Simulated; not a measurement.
# O6Gd2Al2, PBE: a self-consistent calculation at fixed positions

Program: an electronic-structure code (development build), plane waves with its own PAW datasets. The cell is a known structure type with other elements put in, at an estimated volume. It was generated, and needn't be a real material.

## Input

Lengths are in Å, energies in eV and positions fractional. Keys for the starting density, mixing and convergence are left out.

```yaml
crystal:
  lattice:
    - [2.68892875, 1.55245825, 4.36337699]
    - [-2.68892875, 1.55245825, 4.36337699]
    - [0.0, -3.10490741, 4.36337699]
  atoms:
    - { symbol: O, position: [0.7943, 0.7057, 0.25] }
    - { symbol: O, position: [0.25, 0.7943, 0.7057] }
    - { symbol: O, position: [0.7057, 0.25, 0.7943] }
    - { symbol: O, position: [0.2057, 0.2943, 0.75] }
    - { symbol: O, position: [0.75, 0.2057, 0.2943] }
    - { symbol: O, position: [0.2943, 0.75, 0.2057] }
    - { symbol: Gd, position: [0.25, 0.25, 0.25] }
    - { symbol: Gd, position: [0.75, 0.75, 0.75] }
    - { symbol: Al, position: [0.0, 0.0, 0.0] }
    - { symbol: Al, position: [0.5, 0.5, 0.5] }
kpoints:
  mp_grid: { grid: [4, 4, 4], shift: [0.0, 0.0, 0.0] }
magnetization:
  spin_polarized: true
scf:
  occupations: { method: fermi_dirac }
hamiltonian:
  pseudopotentials: { kind: paw }
  xc: pbe
basis:
  ecutwfc: 420
```

## Result

- Free energy: -23161.2985 eV per cell, -2316.1298 eV per atom (its zero depends on the PAW datasets)
- Energy extrapolated to zero smearing: -23161.2985 eV per cell
- Valence electrons: 78
- k-points at the start of the run: 36 (the crystal's symmetry wasn't imposed)
- Spin: collinear
- Total spin moment of the cell: about 0.0 μB

Electrons near each atom are the smooth valence density's integral over a sphere (radii in Å: O 0.95, Gd 1.40, Al 1.40). The spheres may overlap, only waves up to 11 Å⁻¹ are summed, and the values aren't ionic charges. The spin moments are the program's own, from other spheres that don't overlap.

| Atom | Electrons | Spin moment, μB |
|---|---|---|
| O 1 | 5.78 | 0.00 |
| O 2 | 5.78 | 0.00 |
| O 3 | 5.78 | 0.00 |
| O 4 | 5.78 | 0.00 |
| O 5 | 5.78 | 0.00 |
| O 6 | 5.78 | 0.00 |
| Gd 7 | 15.58 | -6.85 |
| Gd 8 | 15.58 | 6.85 |
| Al 9 | 3.83 | 0.00 |
| Al 10 | 3.83 | 0.00 |

Long-wave Fourier components of the smooth valence density, as the integral over the cell of the density times exp(-iG·r), in electrons:

| h k l | d, Å | Re | Im |
|---|---|---|---|
| 1 1 0 | 3.795 | -13.3 | 0.00 |
| 0 1 1 | 3.795 | -13.3 | 0.00 |
| 1 0 1 | 3.795 | -13.3 | 0.00 |
| 0 1 -1 | 2.689 | 10.3 | 0.00 |
| 1 0 -1 | 2.689 | 10.3 | 0.00 |
| 1 -1 0 | 2.689 | 10.3 | 0.00 |
| 1 2 1 | 2.678 | 11.5 | 0.00 |
| 2 1 1 | 2.678 | 11.5 | 0.00 |
| 1 1 2 | 2.678 | 11.5 | 0.00 |
| 1 2 0 | 2.289 | 7.86 | 0.00 |
| 2 1 0 | 2.289 | -7.86 | 0.00 |
| 0 1 2 | 2.289 | 7.86 | 0.00 |
| 1 0 2 | 2.289 | -7.86 | 0.00 |
| 0 2 1 | 2.289 | -7.86 | 0.00 |

This state isn't known to be the ground state.
